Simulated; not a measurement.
# Pb2Cd6, LDA: a self-consistent calculation at fixed positions

Program: an electronic-structure code (development build), plane waves with its own PAW datasets. The cell is a known structure type with other elements put in, at an estimated volume, with no exact symmetry. It was generated, and needn't be a real material.

## Input

Lengths are in Å, energies in eV and positions fractional. Keys for the starting density, mixing and convergence are left out.

```yaml
crystal:
  lattice:
    - [3.770294, 0.00308349, -0.03823994]
    - [1.8801782, -5.88150302, 0.02976134]
    - [0.09603624, 0.07619029, -9.41563446]
  atoms:
    - { symbol: Pb, position: [0.738757, 0.507868, 0.745018] }
    - { symbol: Pb, position: [0.264697, 0.490026, 0.241955] }
    - { symbol: Cd, position: [0.414917, 0.132886, 0.745459] }
    - { symbol: Cd, position: [0.578614, 0.845415, 0.246249] }
    - { symbol: Cd, position: [0.126008, 0.733952, 0.947228] }
    - { symbol: Cd, position: [0.83986, 0.261561, 0.440696] }
    - { symbol: Cd, position: [0.860711, 0.257455, 0.061085] }
    - { symbol: Cd, position: [0.147386, 0.723945, 0.551735] }
kpoints:
  mp_grid: { grid: [5, 3, 2], shift: [0.0, 0.0, 0.5] }
magnetization:
  spin_polarized: false
scf:
  occupations: { method: fermi_dirac, width: 0.1045 }
  lower_state_search: "off"
hamiltonian:
  pseudopotentials: { kind: paw }
  xc: lda
basis:
  ecutwfc: 420
```

## Result

- Free energy: -71909.4305 eV per cell, -8988.6788 eV per atom (its zero depends on the PAW datasets)
- Energy extrapolated to zero smearing: -71909.3547 eV per cell
- Valence electrons: 148
- k-points at the start of the run: 15
- Spin: not polarised

Electrons near each atom are the smooth valence density's integral over a sphere (radii in Å: Pb 1.40, Cd 1.40). The spheres may overlap, only waves up to 11 Å⁻¹ are summed, and the values aren't ionic charges.

| Atom | Electrons |
|---|---|
| Pb 1 | 12.14 |
| Pb 2 | 12.20 |
| Cd 3 | 18.67 |
| Cd 4 | 18.71 |
| Cd 5 | 18.68 |
| Cd 6 | 18.68 |
| Cd 7 | 18.71 |
| Cd 8 | 18.69 |

Long-wave Fourier components of the smooth valence density, as its integral over the cell times exp(-iG·r), in electrons:

| h k l | d, Å | Re | Im |
|---|---|---|---|
| 0 0 1 | 9.413 | 0.04 | -1.78 |
| 0 1 0 | 5.883 | -8.03 | 1.08 |
| 0 1 -1 | 5.026 | -0.91 | -0.33 |
| 0 1 1 | 4.952 | 3.13 | 1.89 |
| 0 0 2 | 4.707 | -3.57 | -3.56 |
| 0 1 -2 | 3.705 | -4.60 | -0.18 |
| 0 1 2 | 3.646 | -5.78 | 1.40 |
| 1 0 0 | 3.591 | 9.60 | 1.00 |
| 1 1 0 | 3.588 | 15.8 | 0.89 |
| 1 0 1 | 3.383 | 16.0 | 0.09 |
| 1 1 1 | 3.369 | -9.58 | -3.09 |
| 1 1 -1 | 3.337 | 6.41 | 3.03 |
| 1 0 -1 | 3.329 | -10.4 | -0.43 |
| 0 0 3 | 3.138 | -0.89 | -2.06 |

This state isn't known to be the ground state.
